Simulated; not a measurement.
# Br3S4, PBE: a self-consistent calculation at fixed positions

Program: an electronic-structure code (development build), plane waves with its own PAW datasets. The cell is a crystal's, with a point defect. It was generated, and needn't be a real material.

## Input

Lengths are in Å, energies in eV and positions fractional. Keys for the starting density, mixing and convergence are left out.

```yaml
crystal:
  lattice:
    - [-13.116011, 0.014865, -0.029745]
    - [0.009523, -3.371272, 2.63634]
    - [0.002043, 3.350161, 2.609019]
  atoms:
    - { symbol: Br, position: [0.837146, 0.940639, 0.054925] }
    - { symbol: Br, position: [0.168843, 0.033519, 0.944129] }
    - { symbol: Br, position: [0.337413, 0.545513, 0.460916] }
    - { symbol: S, position: [0.950985, 0.189287, 0.392924] }
    - { symbol: S, position: [0.044741, 0.412561, 0.181331] }
    - { symbol: S, position: [0.549842, 0.711609, 0.90133] }
    - { symbol: S, position: [0.452414, 0.895758, 0.702619] }
kpoints:
  mp_grid: { grid: [2, 4, 5], shift: [0.0, 0.0, 0.5] }
magnetization:
  spin_polarized: false
scf:
  occupations: { method: fermi_dirac }
  lower_state_search: "off"
hamiltonian:
  pseudopotentials: { kind: paw }
  xc: pbe
basis:
  ecutwfc: 420
```

## Result

- Free energy: -11956.8756 eV per cell, -1708.1251 eV per atom (its zero depends on the PAW datasets)
- Energy extrapolated to zero smearing: -11956.8354 eV per cell
- Valence electrons: 45
- k-points at the start of the run: 22
- Spin: not polarised

Electrons near each atom are the smooth valence density's integral over a sphere (radii in Å: Br 1.40, S 1.32). The spheres may overlap, only waves up to 11 Å⁻¹ are summed, and the values aren't ionic charges.

| Atom | Electrons |
|---|---|
| Br 1 | 6.13 |
| Br 2 | 6.00 |
| Br 3 | 6.10 |
| S 4 | 5.62 |
| S 5 | 5.47 |
| S 6 | 5.58 |
| S 7 | 5.71 |

Long-wave Fourier components of the smooth valence density, as its integral over the cell times exp(-iG·r), in electrons:

| h k l | d, Å | Re | Im |
|---|---|---|---|
| 1 0 0 | 13.116 | 3.26 | -5.60 |
| 2 0 0 | 6.558 | 8.09 | 5.38 |
| 3 0 0 | 4.372 | -4.42 | 0.56 |
| 0 1 0 | 4.151 | 4.41 | 2.39 |
| 0 0 1 | 4.119 | 4.54 | -0.97 |
| 1 -1 0 | 3.963 | 3.43 | 13.9 |
| 1 1 0 | 3.952 | 1.48 | -7.38 |
| 1 0 -1 | 3.932 | 1.16 | 13.3 |
| 1 0 1 | 3.927 | 4.59 | -6.66 |
| 2 -1 0 | 3.515 | -0.61 | 0.94 |
| 2 1 0 | 3.500 | -2.81 | 0.42 |
| 2 0 -1 | 3.491 | -3.19 | -7.32 |
| 2 0 1 | 3.485 | 0.69 | -6.58 |
| 0 1 -1 | 3.361 | 11.6 | -1.34 |

This state isn't known to be the ground state.
